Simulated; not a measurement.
# ThBa2Cu2S5, PBE: a self-consistent calculation at fixed positions

Program: an electronic-structure code (development build), plane waves with its own PAW datasets. The cell is disordered. It was generated, and needn't be a real material.

## Input

Lengths are in Å, energies in eV and positions fractional. Keys for the starting density, mixing and convergence are left out.

```yaml
crystal:
  lattice:
    - [6.200931, -0.678881, 0.626587]
    - [1.737217, 6.029554, 0.008555]
    - [-0.080229, 0.080196, 6.907629]
  atoms:
    - { symbol: Th, position: [0.745639, 0.612184, 0.446236] }
    - { symbol: Ba, position: [0.454997, 0.532028, 0.002905] }
    - { symbol: Ba, position: [0.180198, 0.896463, 0.617056] }
    - { symbol: Cu, position: [0.049636, 0.27294, 0.14029] }
    - { symbol: Cu, position: [0.930045, 0.686362, 0.994277] }
    - { symbol: S, position: [0.788543, 0.091791, 0.378013] }
    - { symbol: S, position: [0.40837, 0.17183, 0.311331] }
    - { symbol: S, position: [0.905985, 0.323787, 0.79687] }
    - { symbol: S, position: [0.649153, 0.040883, 0.026846] }
    - { symbol: S, position: [0.576466, 0.127028, 0.692065] }
kpoints:
  mp_grid: { grid: [3, 3, 3], shift: [0.0, 0.0, 0.0] }
magnetization:
  spin_polarized: false
scf:
  occupations: { method: fermi_dirac, width: 0.0388 }
  lower_state_search: "off"
hamiltonian:
  pseudopotentials: { kind: paw }
  xc: pbe
basis:
  ecutwfc: 420
```

## Result

- Free energy: -42894.2270 eV per cell, -4289.4227 eV per atom (its zero depends on the PAW datasets)
- Energy extrapolated to zero smearing: -42894.2039 eV per cell
- Valence electrons: 100
- k-points at the start of the run: 14
- Spin: not polarised

Electrons near each atom are the smooth valence density's integral over a sphere (radii in Å: Th 1.40, Ba 1.40, Cu 1.40, S 1.32). The spheres may overlap, only waves up to 11 Å⁻¹ are summed, and the values aren't ionic charges.

| Atom | Electrons |
|---|---|
| Th 1 | 8.39 |
| Ba 2 | 7.39 |
| Ba 3 | 7.40 |
| Cu 4 | 18.20 |
| Cu 5 | 18.23 |
| S 6 | 5.31 |
| S 7 | 5.24 |
| S 8 | 5.20 |
| S 9 | 5.18 |
| S 10 | 5.19 |

Long-wave Fourier components of the smooth valence density, as the integral over the cell of the density times exp(-iG·r), in electrons:

| h k l | d, Å | Re | Im |
|---|---|---|---|
| 0 0 1 | 6.882 | 21.7 | -10.6 |
| 0 1 0 | 6.184 | -4.99 | -6.04 |
| 1 0 0 | 6.155 | 22.6 | 13.2 |
| 1 0 1 | 4.800 | 17.2 | -6.12 |
| 1 1 0 | 4.787 | -16.0 | -2.95 |
| 0 1 -1 | 4.612 | -0.46 | -1.50 |
| 0 1 1 | 4.587 | -26.3 | 3.82 |
| 1 0 -1 | 4.402 | 19.8 | 8.25 |
| 1 1 1 | 4.052 | -20.0 | 17.0 |
| 1 -1 0 | 4.033 | 0.19 | -4.55 |
| 1 1 -1 | 3.818 | -5.72 | -3.34 |
| 1 -1 1 | 3.575 | 15.0 | -3.78 |
| 0 0 2 | 3.441 | 16.5 | -11.5 |
| 1 -1 -1 | 3.391 | -10.7 | 12.5 |

This state isn't known to be the ground state.
